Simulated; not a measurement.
# LaSi2Cu2, r2SCAN with spin-orbit coupling: a self-consistent calculation at fixed positions

Program: an electronic-structure code (development build), plane waves with its own PAW datasets. The cell is a known structure type with other elements put in, at an estimated volume. It was generated, and needn't be a real material.

## Input

Lengths are in Å, energies in eV and positions fractional. Keys for the starting density, mixing and convergence are left out.

```yaml
crystal:
  lattice:
    - [0.0, 4.260253, 0.0]
    - [4.260253, 0.0, 0.0]
    - [2.130126, 2.130126, -4.982198]
  atoms:
    - { symbol: La, position: [0.0, 0.0, 0.0] }
    - { symbol: Si, position: [0.3726, 0.3726, 0.2548] }
    - { symbol: Si, position: [0.6274, 0.6274, 0.7452] }
    - { symbol: Cu, position: [0.75, 0.25, 0.5] }
    - { symbol: Cu, position: [0.25, 0.75, 0.5] }
kpoints:
  mp_grid: { grid: [5, 5, 4], shift: [0.5, 0.5, 0.5] }
magnetization:
  noncollinear: true
  spin_orbit: true
scf:
  occupations: { method: gaussian, width: 0.2048 }
hamiltonian:
  pseudopotentials: { kind: paw_fr }
  xc: r2scan
basis:
  ecutwfc: 500
```

## Result

- Free energy: -20790.4526 eV per cell, -4158.0905 eV per atom (its zero depends on the PAW datasets)
- Energy extrapolated to zero smearing: -20790.4269 eV per cell
- Valence electrons: 57
- k-points at the start of the run: 30
- Spin: spinor wavefunctions, with every site's spin moment under 0.01 μB

Electrons near each atom are the smooth valence density's integral over a sphere (radii in Å: La 1.40, Si 1.40, Cu 1.40). The spheres may overlap, only waves up to 11 Å⁻¹ are summed, and the values aren't ionic charges.

| Atom | Electrons |
|---|---|
| La 1 | 8.21 |
| Si 2 | 3.47 |
| Si 3 | 3.47 |
| Cu 4 | 18.71 |
| Cu 5 | 18.71 |

Long-wave Fourier components of the smooth valence density, as its integral over the cell times exp(-iG·r), in electrons:

| h k l | d, Å | Re | Im |
|---|---|---|---|
| 0 0 1 | 4.982 | -27.0 | 0.00 |
| 0 1 0 | 3.917 | 3.10 | 0.00 |
| 0 1 1 | 3.917 | 3.10 | 0.00 |
| 1 0 0 | 3.917 | 3.10 | 0.00 |
| 1 0 1 | 3.917 | 3.10 | 0.00 |
| 1 1 1 | 3.013 | -23.2 | 0.00 |
| 1 -1 0 | 3.013 | -23.2 | 0.00 |
| 0 1 2 | 2.619 | 4.02 | 0.00 |
| 0 1 -1 | 2.619 | 4.02 | 0.00 |
| 1 0 2 | 2.619 | 4.02 | 0.00 |
| 1 0 -1 | 2.619 | 4.02 | 0.00 |
| 1 1 0 | 2.578 | 29.9 | 0.00 |
| 1 -1 1 | 2.578 | 29.9 | 0.00 |
| 1 -1 -1 | 2.578 | 29.9 | 0.00 |

This state isn't known to be the ground state.
